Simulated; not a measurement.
# O7Be4Te, r2SCAN: a self-consistent calculation at fixed positions

Program: an electronic-structure code (development build), plane waves with its own PAW datasets. The cell is strained, with displaced atoms. It was generated, and needn't be a real material.

## Input

Lengths are in Å, energies in eV and positions fractional. Keys for the starting density, mixing and convergence are left out.

```yaml
crystal:
  lattice:
    - [0.008477, 3.89666, 3.818655]
    - [3.8003, 0.01132, 3.815812]
    - [3.803336, 3.896853, 0.008284]
  atoms:
    - { symbol: O, position: [0.75054, 0.743906, 0.753497] }
    - { symbol: O, position: [0.749943, 0.262242, 0.251475] }
    - { symbol: O, position: [0.749214, 0.259211, 0.74793] }
    - { symbol: O, position: [0.250996, 0.745589, 0.752653] }
    - { symbol: O, position: [0.24914, 0.7455, 0.252511] }
    - { symbol: O, position: [0.746967, 0.736469, 0.256923] }
    - { symbol: O, position: [0.248951, 0.254463, 0.750361] }
    - { symbol: Be, position: [0.64483, 0.617907, 0.633309] }
    - { symbol: Be, position: [0.121314, 0.613382, 0.619915] }
    - { symbol: Be, position: [0.63926, 0.612318, 0.114516] }
    - { symbol: Be, position: [0.630479, 0.112342, 0.63266] }
    - { symbol: Te, position: [0.986734, 0.014981, 0.003557] }
kpoints:
  mp_grid: { grid: [4, 4, 4], shift: [0.5, 0.5, 0.0] }
magnetization:
  spin_polarized: false
scf:
  occupations: { method: fermi_dirac, width: 0.0129 }
  lower_state_search: "off"
hamiltonian:
  pseudopotentials: { kind: paw }
  xc: r2scan
basis:
  ecutwfc: 500
```

## Result

- Free energy: -11357.7578 eV per cell, -946.4798 eV per atom (its zero depends on the PAW datasets)
- Energy extrapolated to zero smearing: -11357.7578 eV per cell
- Valence electrons: 66
- k-points at the start of the run: 32
- Spin: not polarised

Electrons near each atom are the smooth valence density's integral over a sphere (radii in Å: O 0.95, Be 1.31, Te 1.40). The spheres may overlap, only waves up to 11 Å⁻¹ are summed, and the values aren't ionic charges.

| Atom | Electrons |
|---|---|
| O 1 | 6.02 |
| O 2 | 5.95 |
| O 3 | 5.91 |
| O 4 | 5.81 |
| O 5 | 5.85 |
| O 6 | 5.85 |
| O 7 | 5.92 |
| Be 8 | 4.51 |
| Be 9 | 4.33 |
| Be 10 | 4.56 |
| Be 11 | 3.94 |
| Te 12 | 15.10 |

Long-wave Fourier components of the smooth valence density, as the integral over the cell of the density times exp(-iG·r), in electrons:

| h k l | d, Å | Re | Im |
|---|---|---|---|
| 1 1 1 | 4.437 | 9.99 | -7.21 |
| 0 0 1 | 4.424 | 10.2 | 6.50 |
| 1 0 0 | 4.424 | 10.4 | 7.72 |
| 0 1 0 | 4.420 | 8.33 | 5.61 |
| 1 0 1 | 3.891 | 15.6 | 0.52 |
| 1 1 0 | 3.813 | 15.5 | -1.12 |
| 0 1 1 | 3.798 | 15.5 | -1.07 |
| 2 1 1 | 2.727 | 4.08 | -0.10 |
| 1 1 2 | 2.722 | 4.07 | 0.11 |
| 0 1 -1 | 2.720 | 4.05 | -0.77 |
| 1 -1 0 | 2.714 | 3.94 | 0.73 |
| 1 2 1 | 2.693 | 4.03 | -0.75 |
| 1 0 -1 | 2.689 | 4.00 | 0.68 |
| 2 1 2 | 2.341 | 7.10 | 3.66 |

This state isn't known to be the ground state.
